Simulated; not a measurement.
# Ba2WCoO6, r2SCAN: a self-consistent calculation at fixed positions

Program: an electronic-structure code (development build), plane waves with its own PAW datasets. The cell is a known structure type with other elements put in, at an estimated volume. It was generated, and needn't be a real material.

## Input

Lengths are in Å, energies in eV and positions fractional. Keys for the starting density, mixing and convergence are left out.

```yaml
crystal:
  lattice:
    - [0.0, 3.98003981, 3.98003981]
    - [3.98003981, 0.0, 3.98003981]
    - [3.98003981, 3.98003981, 0.0]
  atoms:
    - { symbol: Ba, position: [0.25, 0.25, 0.25] }
    - { symbol: Ba, position: [0.75, 0.75, 0.75] }
    - { symbol: W, position: [0.0, 0.0, 0.0] }
    - { symbol: Co, position: [0.5, 0.5, 0.5] }
    - { symbol: O, position: [0.753, 0.247, 0.247] }
    - { symbol: O, position: [0.247, 0.753, 0.247] }
    - { symbol: O, position: [0.247, 0.753, 0.753] }
    - { symbol: O, position: [0.753, 0.247, 0.753] }
    - { symbol: O, position: [0.247, 0.247, 0.753] }
    - { symbol: O, position: [0.753, 0.753, 0.247] }
kpoints:
  mp_grid: { grid: [4, 4, 4], shift: [0.0, 0.0, 0.0] }
magnetization:
  spin_polarized: false
scf:
  occupations: { method: methfessel_paxton, width: 0.0163 }
  lower_state_search: "off"
hamiltonian:
  pseudopotentials: { kind: paw }
  xc: r2scan
basis:
  ecutwfc: 500
```

## Result

- Free energy: -30878.2830 eV per cell, -3087.8283 eV per atom (its zero depends on the PAW datasets)
- Energy extrapolated to zero smearing: -30878.2830 eV per cell
- Valence electrons: 87
- k-points at the start of the run: 8
- Spin: not polarised

Electrons near each atom are the smooth valence density's integral over a sphere (radii in Å: Ba 1.40, W 1.40, Co 1.39, O 0.95). The spheres may overlap, only waves up to 11 Å⁻¹ are summed, and the values aren't ionic charges.

| Atom | Electrons |
|---|---|
| Ba 1 | 7.43 |
| Ba 2 | 7.43 |
| W 3 | 13.15 |
| Co 4 | 16.97 |
| O 5 | 5.76 |
| O 6 | 5.76 |
| O 7 | 5.76 |
| O 8 | 5.76 |
| O 9 | 5.76 |
| O 10 | 5.76 |

Long-wave Fourier components of the smooth valence density, as its integral over the cell times exp(-iG·r), in electrons:

| h k l | d, Å | Re | Im |
|---|---|---|---|
| 0 1 0 | 4.596 | -3.94 | 0.00 |
| 1 0 0 | 4.596 | -3.94 | 0.00 |
| 1 1 1 | 4.596 | -3.94 | 0.00 |
| 0 0 1 | 4.596 | -3.94 | 0.00 |
| 1 1 0 | 3.980 | 23.1 | 0.00 |
| 0 1 1 | 3.980 | 23.1 | 0.00 |
| 1 0 1 | 3.980 | 23.1 | 0.00 |
| 1 2 1 | 2.814 | 16.1 | 0.00 |
| 1 -1 0 | 2.814 | 16.1 | 0.00 |
| 2 1 1 | 2.814 | 16.1 | 0.00 |
| 0 1 -1 | 2.814 | 16.1 | 0.00 |
| 1 0 -1 | 2.814 | 16.1 | 0.00 |
| 1 1 2 | 2.814 | 16.1 | 0.00 |
| 1 2 0 | 2.400 | -5.82 | 0.00 |

This state isn't known to be the ground state.
